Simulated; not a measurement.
# Se8Yb4H2, RPBE: a self-consistent calculation at fixed positions

Program: an electronic-structure code (development build), plane waves with its own PAW datasets. The cell is a known structure type with other elements put in, then strained and with its atoms displaced. It was generated, and needn't be a real material.

## Input

Lengths are in Å, energies in eV and positions fractional. Keys for the starting density, mixing and convergence are left out.

```yaml
crystal:
  lattice:
    - [-0.090467, 5.568776, 5.648211]
    - [5.56382, 0.008341, 5.549403]
    - [5.542662, 5.448809, 0.029499]
  atoms:
    - { symbol: Se, position: [0.38092, 0.376584, 0.382096] }
    - { symbol: Se, position: [0.375582, 0.873836, 0.882257] }
    - { symbol: Se, position: [0.381033, 0.382864, 0.871169] }
    - { symbol: Se, position: [0.866773, 0.387578, 0.875943] }
    - { symbol: Se, position: [0.871948, 0.375216, 0.371248] }
    - { symbol: Se, position: [0.868479, 0.87756, 0.880742] }
    - { symbol: Se, position: [0.374963, 0.869133, 0.380533] }
    - { symbol: Se, position: [0.870794, 0.879549, 0.377541] }
    - { symbol: Yb, position: [0.622226, 0.628666, 0.627091] }
    - { symbol: Yb, position: [0.125837, 0.614575, 0.627702] }
    - { symbol: Yb, position: [0.622585, 0.624327, 0.128275] }
    - { symbol: Yb, position: [0.621663, 0.119135, 0.634198] }
    - { symbol: H, position: [0.994918, 0.999384, 0.00619] }
    - { symbol: H, position: [0.254282, 0.251895, 0.241404] }
kpoints:
  mp_grid: { grid: [3, 3, 3], shift: [0.0, 0.5, 0.5] }
magnetization:
  spin_polarized: false
scf:
  occupations: { method: fermi_dirac, width: 0.1382 }
  lower_state_search: "off"
hamiltonian:
  pseudopotentials: { kind: paw }
  xc: rpbe
basis:
  ecutwfc: 420
```

## Result

- Free energy: -99071.2548 eV per cell, -7076.5182 eV per atom (its zero depends on the PAW datasets)
- Energy extrapolated to zero smearing: -99070.6420 eV per cell
- Valence electrons: 226
- k-points at the start of the run: 14
- Spin: not polarised

Electrons near each atom are the smooth valence density's integral over a sphere (radii in Å: Se 1.40, Yb 1.40, H 0.66). The spheres may overlap, only waves up to 11 Å⁻¹ are summed, and the values aren't ionic charges.

| Atom | Electrons |
|---|---|
| Se 1 | 15.03 |
| Se 2 | 14.99 |
| Se 3 | 14.99 |
| Se 4 | 15.02 |
| Se 5 | 14.95 |
| Se 6 | 14.95 |
| Se 7 | 14.97 |
| Se 8 | 14.97 |
| Yb 9 | 22.10 |
| Yb 10 | 22.08 |
| Yb 11 | 22.13 |
| Yb 12 | 22.10 |
| H 13 | 0.41 |
| H 14 | 0.41 |

Long-wave Fourier components of the smooth valence density, as its integral over the cell times exp(-iG·r), in electrons:

| h k l | d, Å | Re | Im |
|---|---|---|---|
| 1 0 0 | 6.542 | -32.9 | 31.1 |
| 1 1 1 | 6.402 | -30.3 | -32.1 |
| 0 1 0 | 6.389 | -31.2 | 30.9 |
| 0 0 1 | 6.355 | -28.6 | 30.6 |
| 0 1 1 | 5.597 | 0.61 | 0.01 |
| 1 1 0 | 5.583 | -0.16 | -0.08 |
| 1 0 1 | 5.503 | 0.68 | -0.05 |
| 1 0 -1 | 3.977 | 1.32 | 3.18 |
| 2 1 1 | 3.965 | 1.47 | 0.14 |
| 1 -1 0 | 3.964 | 1.50 | 2.52 |
| 1 2 1 | 3.929 | 1.33 | 2.80 |
| 1 1 2 | 3.886 | 1.40 | 2.49 |
| 0 1 -1 | 3.875 | 1.43 | 1.25 |
| 1 -1 -1 | 3.406 | 24.3 | 23.4 |

This state isn't known to be the ground state.
